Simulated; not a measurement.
# Sn4Si4Sr4, r2SCAN: a self-consistent calculation at fixed positions

Program: an electronic-structure code (development build), plane waves with its own PAW datasets. The cell is a known structure type with other elements put in, then strained and with its atoms displaced. It was generated, and needn't be a real material.

## Input

Lengths are in Å, energies in eV and positions fractional. Keys for the starting density, mixing and convergence are left out.

```yaml
crystal:
  lattice:
    - [8.017733, 0.007289, 0.080491]
    - [0.004473, 4.985745, 0.048616]
    - [0.092573, 0.091107, 9.19434]
  atoms:
    - { symbol: Sn, position: [0.259976, 0.236912, 0.368846] }
    - { symbol: Sn, position: [0.20698, 0.736444, 0.923458] }
    - { symbol: Sn, position: [0.742889, 0.216421, 0.120607] }
    - { symbol: Sn, position: [0.720226, 0.805212, 0.622858] }
    - { symbol: Si, position: [0.110081, 0.25735, 0.077113] }
    - { symbol: Si, position: [0.377127, 0.735726, 0.544904] }
    - { symbol: Si, position: [0.618094, 0.301409, 0.419957] }
    - { symbol: Si, position: [0.833482, 0.731178, 0.926896] }
    - { symbol: Sr, position: [0.031862, 0.234321, 0.743311] }
    - { symbol: Sr, position: [0.474035, 0.777283, 0.186614] }
    - { symbol: Sr, position: [0.525963, 0.233418, 0.815723] }
    - { symbol: Sr, position: [0.997357, 0.757619, 0.293518] }
kpoints:
  mp_grid: { grid: [3, 4, 2], shift: [0.5, 0.5, 0.5] }
magnetization:
  spin_polarized: false
scf:
  occupations: { method: fermi_dirac, width: 0.0501 }
  lower_state_search: "off"
hamiltonian:
  pseudopotentials: { kind: paw }
  xc: r2scan
basis:
  ecutwfc: 500
```

## Result

- Free energy: -40932.2192 eV per cell, -3411.0183 eV per atom (its zero depends on the PAW datasets)
- Energy extrapolated to zero smearing: -40932.1881 eV per cell
- Valence electrons: 112
- k-points at the start of the run: 12
- Spin: not polarised

Electrons near each atom are the smooth valence density's integral over a sphere (radii in Å: Sn 1.40, Si 1.40, Sr 1.40). The spheres may overlap, only waves up to 11 Å⁻¹ are summed, and the values aren't ionic charges.

| Atom | Electrons |
|---|---|
| Sn 1 | 12.23 |
| Sn 2 | 12.25 |
| Sn 3 | 12.24 |
| Sn 4 | 12.20 |
| Si 5 | 3.01 |
| Si 6 | 2.84 |
| Si 7 | 2.86 |
| Si 8 | 2.92 |
| Sr 9 | 8.01 |
| Sr 10 | 8.05 |
| Sr 11 | 8.00 |
| Sr 12 | 8.00 |

Long-wave Fourier components of the smooth valence density, as its integral over the cell times exp(-iG·r), in electrons:

| h k l | d, Å | Re | Im |
|---|---|---|---|
| 0 0 1 | 9.192 | 6.90 | -3.96 |
| 1 0 0 | 8.017 | -0.90 | -0.62 |
| 1 0 1 | 6.103 | -1.25 | 0.17 |
| 1 0 -1 | 5.982 | 7.94 | -2.07 |
| 0 1 0 | 4.985 | 7.69 | -0.27 |
| 0 0 2 | 4.596 | -9.52 | 1.77 |
| 0 1 1 | 4.418 | -7.09 | 0.06 |
| 0 1 -1 | 4.346 | 4.53 | -0.06 |
| 1 1 0 | 4.236 | -0.84 | 6.61 |
| 1 -1 0 | 4.230 | -1.99 | 3.42 |
| 1 0 2 | 4.022 | 30.3 | 2.63 |
| 2 0 0 | 4.008 | -15.3 | -11.0 |
| 1 0 -2 | 3.953 | -33.7 | -8.46 |
| 1 1 1 | 3.888 | 22.9 | -0.37 |

This state isn't known to be the ground state.
